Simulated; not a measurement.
# MnS, HSE06: a self-consistent calculation at fixed positions

Program: an electronic-structure code (development build), plane waves with its own PAW datasets. The cell is strained, with displaced atoms. It was generated, and needn't be a real material.

## Input

Lengths are in Å, energies in eV and positions fractional. Keys for the starting density, mixing and convergence are left out.

```yaml
crystal:
  lattice:
    - [-0.00418, 2.604355, 2.607453]
    - [2.597559, -0.001086, 2.604359]
    - [2.596421, 2.600123, 5.2e-05]
  atoms:
    - { symbol: Mn, position: [0.033027, 0.007896, 0.0228], spin: 4.5 }
    - { symbol: S, position: [0.563423, 0.409619, 0.523095], spin: 0.0 }
kpoints:
  mp_grid: { grid: [6, 6, 6], shift: [0, 0, 0] }
magnetization:
  spin_polarized: true
scf:
  occupations: { method: fermi_dirac, width: 0.0867 }
hamiltonian:
  pseudopotentials: { kind: paw }
  xc: hse06
basis:
  ecutwfc: 420
```

## Result

- Free energy: -4802.6755 eV per cell, -2401.3378 eV per atom (its zero depends on the PAW datasets)
- Energy extrapolated to zero smearing: -4802.6755 eV per cell
- Valence electrons: 21
- k-points at the start of the run: 112
- Spin: collinear
- Total spin moment of the cell: about 5.0 μB

Electrons near each atom are the smooth valence density's integral over a sphere (radii in Å: Mn 1.40, S 1.32). The spheres may overlap, only waves up to 11 Å⁻¹ are summed, and the values aren't ionic charges. The spin moments are the program's own, from other spheres that don't overlap.

| Atom | Electrons | Spin moment, μB |
|---|---|---|
| Mn 1 | 13.98 | 4.33 |
| S 2 | 5.53 | 0.14 |

Long-wave Fourier components of the smooth valence density, as its integral over the cell times exp(-iG·r), in electrons:

| h k l | d, Å | Re | Im |
|---|---|---|---|
| 1 0 0 | 3.010 | 7.61 | -1.06 |
| 0 1 0 | 3.005 | 8.05 | -2.02 |
| 1 1 1 | 3.003 | 6.79 | -4.12 |
| 0 0 1 | 3.003 | 7.53 | -1.08 |
| 1 1 0 | 2.606 | 11.1 | -2.07 |
| 1 0 1 | 2.603 | 10.6 | -4.27 |
| 0 1 1 | 2.599 | 11.0 | -1.00 |
| 2 1 1 | 1.843 | 6.17 | -4.16 |
| 1 0 -1 | 1.841 | 7.40 | -0.57 |
| 1 -1 0 | 1.841 | 7.15 | -1.48 |
| 0 1 -1 | 1.840 | 7.30 | 0.96 |
| 1 2 1 | 1.839 | 6.65 | -2.77 |
| 1 1 2 | 1.837 | 6.41 | -3.65 |
| 2 1 0 | 1.572 | 5.11 | -2.51 |

This state isn't known to be the ground state.
